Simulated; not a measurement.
# AgAlS2, PBE: a self-consistent calculation at fixed positions

Program: an electronic-structure code (development build), plane waves with its own PAW datasets. The cell matches entry 7209296 of the Crystallography Open Database, at 1.016 times its volume per atom.

## Input

Lengths are in Å, energies in eV and positions fractional. Keys for the starting density, mixing and convergence are left out.

```yaml
crystal:
  lattice:
    - [3.517944, 0.0, 0.0]
    - [-1.758972, 3.04663, 0.0]
    - [0.0, 0.0, 6.875068]
  atoms:
    - { symbol: Ag, position: [0.3333, 0.6667, 0.545] }
    - { symbol: Al, position: [0.0, 0.0, 0.0] }
    - { symbol: S, position: [0.3333, 0.6667, 0.186] }
    - { symbol: S, position: [0.6667, 0.3333, 0.814] }
kpoints:
  mp_grid: { grid: [6, 6, 3], shift: [0.0, 0.0, 0.0] }
magnetization:
  spin_polarized: false
scf:
  occupations: { method: gaussian, width: 0.0199 }
  lower_state_search: "off"
hamiltonian:
  pseudopotentials: { kind: paw }
  xc: pbe
basis:
  ecutwfc: 420
```

## Result

- Free energy: -9934.8947 eV per cell, -2483.7237 eV per atom (its zero depends on the PAW datasets)
- Energy extrapolated to zero smearing: -9934.8947 eV per cell
- Valence electrons: 34
- k-points at the start of the run: 34
- Spin: not polarised

Electrons near each atom are the smooth valence density's integral over a sphere (radii in Å: Ag 1.40, Al 1.40, S 1.32). The spheres may overlap, only waves up to 11 Å⁻¹ are summed, and the values aren't ionic charges.

| Atom | Electrons |
|---|---|
| Ag 1 | 17.94 |
| Al 2 | 2.40 |
| S 3 | 5.49 |
| S 4 | 5.50 |

Long-wave Fourier components of the smooth valence density, as the integral over the cell of the density times exp(-iG·r), in electrons:

| h k l | d, Å | Re | Im |
|---|---|---|---|
| 0 0 1 | 6.875 | -10.5 | 4.80 |
| 0 0 2 | 3.438 | 7.92 | -7.41 |
| 0 1 0 | 3.047 | -8.61 | 11.1 |
| 1 0 0 | 3.047 | -8.61 | -11.1 |
| 1 -1 0 | 3.047 | -8.62 | 11.1 |
| 0 1 1 | 2.785 | 5.92 | -11.6 |
| 0 1 -1 | 2.785 | 4.33 | -8.26 |
| 1 0 1 | 2.785 | 4.33 | 8.26 |
| 1 0 -1 | 2.785 | 5.92 | 11.6 |
| 1 -1 1 | 2.785 | 5.93 | -11.6 |
| 1 -1 -1 | 2.785 | 4.33 | -8.26 |
| 0 0 3 | 2.292 | -9.26 | 7.43 |
| 0 1 2 | 2.280 | 3.08 | 9.90 |
| 0 1 -2 | 2.280 | -9.64 | 4.61 |

This state isn't known to be the ground state.
